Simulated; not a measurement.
# TmBIn3, a composed functional: a self-consistent calculation at fixed positions

Program: an electronic-structure code (development build), plane waves with its own PAW datasets. The cell is a known structure type with other elements put in, then strained and with its atoms displaced. It was generated, and needn't be a real material.

## Input

Lengths are in Å, energies in eV and positions fractional. Keys for the starting density, mixing and convergence are left out.

```yaml
crystal:
  lattice:
    - [4.835563, -0.067615, -0.038689]
    - [-0.067615, 4.726663, 0.021827]
    - [-0.038689, 0.021827, 4.837122]
  atoms:
    - { symbol: Tm, position: [0.991572, 0.006252, 0.000724] }
    - { symbol: B, position: [0.495814, 0.504847, 0.509733] }
    - { symbol: In, position: [0.988914, 0.495099, 0.50747] }
    - { symbol: In, position: [0.500193, 0.001866, 0.497847] }
    - { symbol: In, position: [0.486708, 0.481539, 0.009935] }
kpoints:
  mp_grid: { grid: [4, 4, 4], shift: [0.5, 0.5, 0.0] }
magnetization:
  spin_polarized: false
scf:
  occupations: { method: gaussian, width: 0.0419 }
  lower_state_search: standard
hamiltonian:
  pseudopotentials: { kind: paw }
  xc: { exchange: r2scan, correlation: pbesol }
basis:
  ecutwfc: 500
```

## Result

- Free energy: -29950.8700 eV per cell, -5990.1740 eV per atom (its zero depends on the PAW datasets)
- Energy extrapolated to zero smearing: -29950.8629 eV per cell
- Valence electrons: 65
- k-points at the start of the run: 32
- Spin: not polarised

Electrons near each atom are the smooth valence density's integral over a sphere (radii in Å: Tm 1.40, B 1.15, In 1.40). The spheres may overlap, only waves up to 11 Å⁻¹ are summed, and the values aren't ionic charges.

| Atom | Electrons |
|---|---|
| Tm 1 | 20.84 |
| B 2 | 2.69 |
| In 3 | 11.53 |
| In 4 | 11.55 |
| In 5 | 11.50 |

Long-wave Fourier components of the smooth valence density, as its integral over the cell times exp(-iG·r), in electrons:

| h k l | d, Å | Re | Im |
|---|---|---|---|
| 0 0 1 | 4.837 | 6.72 | -0.25 |
| 1 0 0 | 4.834 | 6.84 | 0.83 |
| 0 1 0 | 4.725 | 6.90 | -2.31 |
| 1 0 -1 | 3.446 | 10.3 | -1.23 |
| 1 -1 0 | 3.428 | 10.1 | 0.98 |
| 0 1 1 | 3.395 | 10.1 | -1.52 |
| 1 0 1 | 3.392 | 10.1 | 0.49 |
| 0 1 -1 | 3.365 | 10.1 | -1.17 |
| 1 1 0 | 3.332 | 9.89 | 1.13 |
| 1 -1 -1 | 2.820 | 35.3 | 2.11 |
| 1 -1 1 | 2.774 | 34.8 | 0.76 |
| 1 1 -1 | 2.750 | 34.3 | 2.86 |
| 1 1 1 | 2.738 | 34.4 | 1.55 |
| 0 0 2 | 2.418 | 32.9 | -1.40 |

This state isn't known to be the ground state.
